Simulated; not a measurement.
# Sm3In, r2SCAN: a self-consistent calculation at fixed positions

Program: an electronic-structure code (development build), plane waves with its own PAW datasets. The cell matches entry 1539139 of the Crystallography Open Database, at 0.978 times its volume per atom.

## Input

Lengths are in Å, energies in eV and positions fractional. Keys for the starting density, mixing and convergence are left out.

```yaml
crystal:
  lattice:
    - [4.863236, 0.0, 0.0]
    - [0.0, 4.863236, 0.0]
    - [0.0, 0.0, 4.863236]
  atoms:
    - { symbol: Sm, position: [0.0, 0.5, 0.5] }
    - { symbol: Sm, position: [0.5, 0.0, 0.5] }
    - { symbol: Sm, position: [0.5, 0.5, 0.0] }
    - { symbol: In, position: [0.0, 0.0, 0.0] }
kpoints:
  mp_grid: { grid: [4, 4, 4], shift: [0.5, 0.5, 0.5] }
magnetization:
  spin_polarized: false
scf:
  occupations: { method: fermi_dirac, width: 0.066 }
  lower_state_search: "off"
hamiltonian:
  pseudopotentials: { kind: paw }
  xc: r2scan
basis:
  ecutwfc: 500
```

## Result

- Free energy: -30372.2128 eV per cell, -7593.0532 eV per atom (its zero depends on the PAW datasets)
- Energy extrapolated to zero smearing: -30372.1319 eV per cell
- Valence electrons: 61
- k-points at the start of the run: 4
- Spin: not polarised

Electrons near each atom are the smooth valence density's integral over a sphere (radii in Å: Sm 1.40, In 1.40). The spheres may overlap, only waves up to 11 Å⁻¹ are summed, and the values aren't ionic charges.

| Atom | Electrons |
|---|---|
| Sm 1 | 13.76 |
| Sm 2 | 13.76 |
| Sm 3 | 13.76 |
| In 4 | 11.56 |

Long-wave Fourier components of the smooth valence density, as its integral over the cell times exp(-iG·r), in electrons:

| h k l | d, Å | Re | Im |
|---|---|---|---|
| 0 0 1 | 4.863 | -1.82 | 0.00 |
| 0 1 0 | 4.863 | -1.82 | 0.00 |
| 1 0 0 | 4.863 | -1.82 | 0.00 |
| 0 1 1 | 3.439 | -1.17 | 0.00 |
| 0 1 -1 | 3.439 | -1.17 | 0.00 |
| 1 0 1 | 3.439 | -1.17 | 0.00 |
| 1 0 -1 | 3.439 | -1.17 | 0.00 |
| 1 1 0 | 3.439 | -1.17 | 0.00 |
| 1 -1 0 | 3.439 | -1.17 | 0.00 |
| 1 1 1 | 2.808 | 31.3 | 0.00 |
| 1 1 -1 | 2.808 | 31.3 | 0.00 |
| 1 -1 1 | 2.808 | 31.3 | 0.00 |
| 1 -1 -1 | 2.808 | 31.3 | 0.00 |
| 0 0 2 | 2.432 | 26.8 | 0.00 |

A later search on this cell and these settings reached a state 41 meV per atom lower, so the state above isn't the ground state.
